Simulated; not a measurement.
# Si2O10Li2Ta2, r2SCAN: a self-consistent calculation at fixed positions

Program: an electronic-structure code (development build), plane waves with its own PAW datasets. The cell is a known structure type with other elements put in, at an estimated volume. It was generated, and needn't be a real material.

## Input

Lengths are in Å, energies in eV and positions fractional. Keys for the starting density, mixing and convergence are left out.

```yaml
crystal:
  lattice:
    - [3.737503, 4.00394, 0.0]
    - [3.737503, -4.00394, 0.0]
    - [3.647683, 0.0, -6.434149]
  atoms:
    - { symbol: Si, position: [0.3603, 0.6397, 0.75] }
    - { symbol: Si, position: [0.6397, 0.3603, 0.25] }
    - { symbol: O, position: [0.7018, 0.6972, 0.6474] }
    - { symbol: O, position: [0.3028, 0.2982, 0.8526] }
    - { symbol: O, position: [0.2982, 0.3028, 0.3526] }
    - { symbol: O, position: [0.6972, 0.7018, 0.1474] }
    - { symbol: O, position: [0.2398, 0.7666, 0.9359] }
    - { symbol: O, position: [0.2334, 0.7602, 0.5641] }
    - { symbol: O, position: [0.7602, 0.2334, 0.0641] }
    - { symbol: O, position: [0.7666, 0.2398, 0.4359] }
    - { symbol: O, position: [0.0688, 0.9312, 0.25] }
    - { symbol: O, position: [0.9312, 0.0688, 0.75] }
    - { symbol: Li, position: [0.292, 0.708, 0.25] }
    - { symbol: Li, position: [0.708, 0.292, 0.75] }
    - { symbol: Ta, position: [0.0, 0.0, 0.0] }
    - { symbol: Ta, position: [0.0, 0.0, 0.5] }
kpoints:
  mp_grid: { grid: [4, 4, 3], shift: [0.5, 0.5, 0.5] }
magnetization:
  spin_polarized: false
scf:
  occupations: { method: fermi_dirac }
  lower_state_search: "off"
hamiltonian:
  pseudopotentials: { kind: paw }
  xc: r2scan
basis:
  ecutwfc: 500
```

## Result

- Free energy: -27283.2275 eV per cell, -1705.2017 eV per atom (its zero depends on the PAW datasets)
- Energy extrapolated to zero smearing: -27283.2275 eV per cell
- Valence electrons: 100
- k-points at the start of the run: 16
- Spin: not polarised

Electrons near each atom are the smooth valence density's integral over a sphere (radii in Å: Si 1.40, O 0.95, Li 1.40, Ta 1.40). The spheres may overlap, only waves up to 11 Å⁻¹ are summed, and the values aren't ionic charges.

| Atom | Electrons |
|---|---|
| Si 1 | 5.77 |
| Si 2 | 5.77 |
| O 3 | 5.87 |
| O 4 | 5.87 |
| O 5 | 5.87 |
| O 6 | 5.87 |
| O 7 | 5.87 |
| O 8 | 5.87 |
| O 9 | 5.87 |
| O 10 | 5.87 |
| O 11 | 5.92 |
| O 12 | 5.92 |
| Li 13 | 3.44 |
| Li 14 | 3.44 |
| Ta 15 | 12.11 |
| Ta 16 | 12.11 |

Long-wave Fourier components of the smooth valence density, as its integral over the cell times exp(-iG·r), in electrons:

| h k l | d, Å | Re | Im |
|---|---|---|---|
| 0 1 0 | 5.048 | 20.1 | 0.00 |
| 1 0 0 | 5.048 | 20.1 | 0.00 |
| 0 1 1 | 5.011 | -2.19 | 0.00 |
| 1 0 1 | 5.011 | 2.19 | 0.00 |
| 1 -1 0 | 4.004 | 19.5 | 0.00 |
| 1 -1 1 | 3.400 | -6.02 | 0.00 |
| 1 -1 -1 | 3.400 | 6.02 | 0.00 |
| 0 1 -1 | 3.391 | 1.93 | 0.00 |
| 1 0 -1 | 3.391 | -1.93 | 0.00 |
| 0 1 2 | 3.357 | 28.3 | 0.00 |
| 1 0 2 | 3.357 | 28.3 | 0.00 |
| 1 1 0 | 3.251 | 32.9 | 0.00 |
| 0 0 2 | 3.217 | 6.11 | 0.00 |
| 1 1 2 | 3.212 | 5.35 | 0.00 |

This state isn't known to be the ground state.
